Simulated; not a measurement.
# YCaS2, r2SCAN: a self-consistent calculation at fixed positions

Program: an electronic-structure code (development build), plane waves with its own PAW datasets. The cell is a known structure type with other elements put in, at an estimated volume. It was generated, and needn't be a real material.

## Input

Lengths are in Å, energies in eV and positions fractional. Keys for the starting density, mixing and convergence are left out.

```yaml
crystal:
  lattice:
    - [4.019365, 0.0, 0.0]
    - [-2.009683, 3.480875, 0.0]
    - [-2.009683, 1.160292, 6.720928]
  atoms:
    - { symbol: "Y", position: [0.5, 0.5, 0.5] }
    - { symbol: Ca, position: [0.0, 0.0, 0.0] }
    - { symbol: S, position: [0.2426, 0.7574, 0.7278] }
    - { symbol: S, position: [0.7574, 0.2426, 0.2722] }
kpoints:
  mp_grid: { grid: [5, 5, 3], shift: [0.5, 0.5, 0.5] }
magnetization:
  spin_polarized: false
scf:
  occupations: { method: fermi_dirac, width: 0.0301 }
  lower_state_search: "off"
hamiltonian:
  pseudopotentials: { kind: paw }
  xc: r2scan
basis:
  ecutwfc: 500
```

## Result

- Free energy: -7502.2518 eV per cell, -1875.5630 eV per atom (its zero depends on the PAW datasets)
- Energy extrapolated to zero smearing: -7502.2494 eV per cell
- Valence electrons: 33
- k-points at the start of the run: 24
- Spin: not polarised

Electrons near each atom are the smooth valence density's integral over a sphere (radii in Å: Y 1.40, Ca 1.40, S 1.32). The spheres may overlap, only waves up to 11 Å⁻¹ are summed, and the values aren't ionic charges.

| Atom | Electrons |
|---|---|
| Y 1 | 8.86 |
| Ca 2 | 8.39 |
| S 3 | 5.44 |
| S 4 | 5.44 |

Long-wave Fourier components of the smooth valence density, as its integral over the cell times exp(-iG·r), in electrons:

| h k l | d, Å | Re | Im |
|---|---|---|---|
| 0 0 1 | 6.721 | -2.02 | 0.00 |
| 1 0 0 | 3.430 | 0.48 | 0.00 |
| 0 1 0 | 3.430 | 0.48 | 0.00 |
| 1 -1 -1 | 3.430 | 0.48 | 0.00 |
| 0 0 2 | 3.361 | 5.82 | 0.00 |
| 1 0 -1 | 3.290 | 5.59 | 0.00 |
| 0 1 1 | 3.290 | 5.59 | 0.00 |
| 1 -1 0 | 3.290 | 5.59 | 0.00 |
| 1 0 1 | 2.864 | 15.2 | 0.00 |
| 0 1 -1 | 2.864 | 15.2 | 0.00 |
| 1 -1 -2 | 2.864 | 15.1 | 0.00 |
| 0 1 2 | 2.635 | 1.47 | 0.00 |
| 1 0 -2 | 2.635 | 1.47 | 0.00 |
| 1 -1 1 | 2.635 | 1.47 | 0.00 |

This state isn't known to be the ground state.
